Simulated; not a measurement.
# F8Cs2As2, a composed functional: a self-consistent calculation at fixed positions

Program: an electronic-structure code (development build), plane waves with its own PAW datasets. The cell is a slab in vacuum. It was generated, and needn't be a real material.

## Input

Lengths are in Å, energies in eV and positions fractional. Keys for the starting density, mixing and convergence are left out.

```yaml
crystal:
  lattice:
    - [7.035949, 0.0, 0.0]
    - [-3.51681, -7.782777, 0.0]
    - [0.0, 0.0, 15.850703]
  atoms:
    - { symbol: F, position: [0.561672, 0.694778, 0.093447] }
    - { symbol: F, position: [0.455332, 0.286084, 0.268585] }
    - { symbol: Cs, position: [0.066623, 0.769823, 0.064313] }
    - { symbol: Cs, position: [0.888902, 0.203938, 0.217649] }
    - { symbol: F, position: [0.474434, 0.866613, 0.237587] }
    - { symbol: F, position: [0.473138, 0.100167, 0.088652] }
    - { symbol: As, position: [0.534368, 0.72428, 0.211859] }
    - { symbol: As, position: [0.452851, 0.306631, 0.052529] }
    - { symbol: F, position: [0.859615, 0.798008, 0.209635] }
    - { symbol: F, position: [0.137304, 0.142091, 0.069482] }
    - { symbol: F, position: [0.242369, 0.570204, 0.218841] }
    - { symbol: F, position: [0.777443, 0.401675, 0.044441] }
kpoints:
  mp_grid: { grid: [3, 3, 1], shift: [0.0, 0.5, 0.0] }
magnetization:
  spin_polarized: false
scf:
  occupations: { method: fermi_dirac }
  lower_state_search: "off"
hamiltonian:
  pseudopotentials: { kind: paw }
  xc: { exchange: { rpw86: 0.32, rpbe: 0.68 }, correlation: lyp }
basis:
  ecutwfc: 420
```

## Result

- Free energy: -27626.4684 eV per cell, -2302.2057 eV per atom (its zero depends on the PAW datasets)
- Energy extrapolated to zero smearing: -27626.3829 eV per cell
- Valence electrons: 104
- k-points at the start of the run: 5
- Spin: not polarised

Electrons near each atom are the smooth valence density's integral over a sphere (radii in Å: F 0.96, Cs 1.40, As 1.40). The spheres may overlap, only waves up to 11 Å⁻¹ are summed, and the values aren't ionic charges.

| Atom | Electrons |
|---|---|
| F 1 | 6.66 |
| F 2 | 6.49 |
| Cs 3 | 6.66 |
| Cs 4 | 6.65 |
| F 5 | 7.00 |
| F 6 | 6.64 |
| As 7 | 15.86 |
| As 8 | 13.61 |
| F 9 | 6.64 |
| F 10 | 6.62 |
| F 11 | 6.67 |
| F 12 | 6.61 |

Long-wave Fourier components of the smooth valence density, as the integral over the cell of the density times exp(-iG·r), in electrons:

| h k l | d, Å | Re | Im |
|---|---|---|---|
| 0 0 1 | 15.851 | 54.3 | -70.7 |
| 0 0 2 | 7.925 | -13.0 | -49.7 |
| 0 1 0 | 7.783 | -3.31 | 1.76 |
| 0 1 1 | 6.986 | 7.93 | -6.34 |
| 0 1 -1 | 6.986 | -13.1 | -7.62 |
| 1 0 0 | 6.412 | -29.8 | -0.95 |
| 1 -1 0 | 6.411 | 11.3 | -1.43 |
| 1 0 1 | 5.944 | -11.9 | 20.9 |
| 1 0 -1 | 5.944 | -12.8 | -23.6 |
| 1 -1 1 | 5.943 | 19.7 | -20.6 |
| 1 -1 -1 | 5.943 | -4.37 | -7.23 |
| 0 1 2 | 5.553 | 1.17 | -23.7 |
| 0 1 -2 | 5.553 | -5.45 | -22.9 |
| 0 0 3 | 5.284 | -5.74 | -3.05 |

This state isn't known to be the ground state.
